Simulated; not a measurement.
# Pb2F4, PBE: a self-consistent calculation at fixed positions

Program: an electronic-structure code (development build), plane waves with its own PAW datasets. The cell is a known structure type with other elements put in, then strained and with its atoms displaced. It was generated, and needn't be a real material.

## Input

Lengths are in Å, energies in eV and positions fractional. Keys for the starting density, mixing and convergence are left out.

```yaml
crystal:
  lattice:
    - [5.270053, 0.002902, -0.003491]
    - [0.002902, 5.26774, 0.004689]
    - [-0.002305, 0.003096, 3.466944]
  atoms:
    - { symbol: Pb, position: [0.036061, 0.993088, 0.028641] }
    - { symbol: Pb, position: [0.519623, 0.503365, 0.500066] }
    - { symbol: F, position: [0.327165, 0.306834, 0.948533] }
    - { symbol: F, position: [0.188874, 0.832871, 0.461422] }
    - { symbol: F, position: [0.695097, 0.704638, 0.960559] }
    - { symbol: F, position: [0.754161, 0.23761, 0.505047] }
kpoints:
  mp_grid: { grid: [4, 4, 5], shift: [0.0, 0.0, 0.5] }
magnetization:
  spin_polarized: false
scf:
  occupations: { method: fermi_dirac }
  lower_state_search: "off"
hamiltonian:
  pseudopotentials: { kind: paw }
  xc: pbe
basis:
  ecutwfc: 420
```

## Result

- Free energy: -27044.5806 eV per cell, -4507.4301 eV per atom (its zero depends on the PAW datasets)
- Energy extrapolated to zero smearing: -27044.5806 eV per cell
- Valence electrons: 56
- k-points at the start of the run: 42
- Spin: not polarised

Electrons near each atom are the smooth valence density's integral over a sphere (radii in Å: Pb 1.40, F 0.96). The spheres may overlap, only waves up to 11 Å⁻¹ are summed, and the values aren't ionic charges.

| Atom | Electrons |
|---|---|
| Pb 1 | 12.25 |
| Pb 2 | 12.50 |
| F 3 | 6.77 |
| F 4 | 6.84 |
| F 5 | 6.76 |
| F 6 | 6.83 |

Long-wave Fourier components of the smooth valence density, as its integral over the cell times exp(-iG·r), in electrons:

| h k l | d, Å | Re | Im |
|---|---|---|---|
| 1 0 0 | 5.270 | -2.91 | -0.23 |
| 0 1 0 | 5.268 | -0.41 | 0.00 |
| 1 1 0 | 3.728 | 20.9 | -2.49 |
| 1 -1 0 | 3.724 | 20.0 | -7.57 |
| 0 0 1 | 3.467 | -0.47 | 0.59 |
| 0 1 1 | 2.898 | 9.81 | -1.66 |
| 1 0 -1 | 2.898 | 9.31 | 0.33 |
| 1 0 1 | 2.895 | 6.50 | -5.39 |
| 0 1 -1 | 2.894 | 6.36 | 3.88 |
| 2 0 0 | 2.635 | -3.28 | -6.61 |
| 0 2 0 | 2.634 | -2.70 | 4.32 |
| 1 -1 -1 | 2.540 | 18.3 | -0.38 |
| 1 1 1 | 2.539 | -17.8 | -3.30 |
| 1 1 -1 | 2.538 | -16.2 | 5.05 |

This state isn't known to be the ground state.
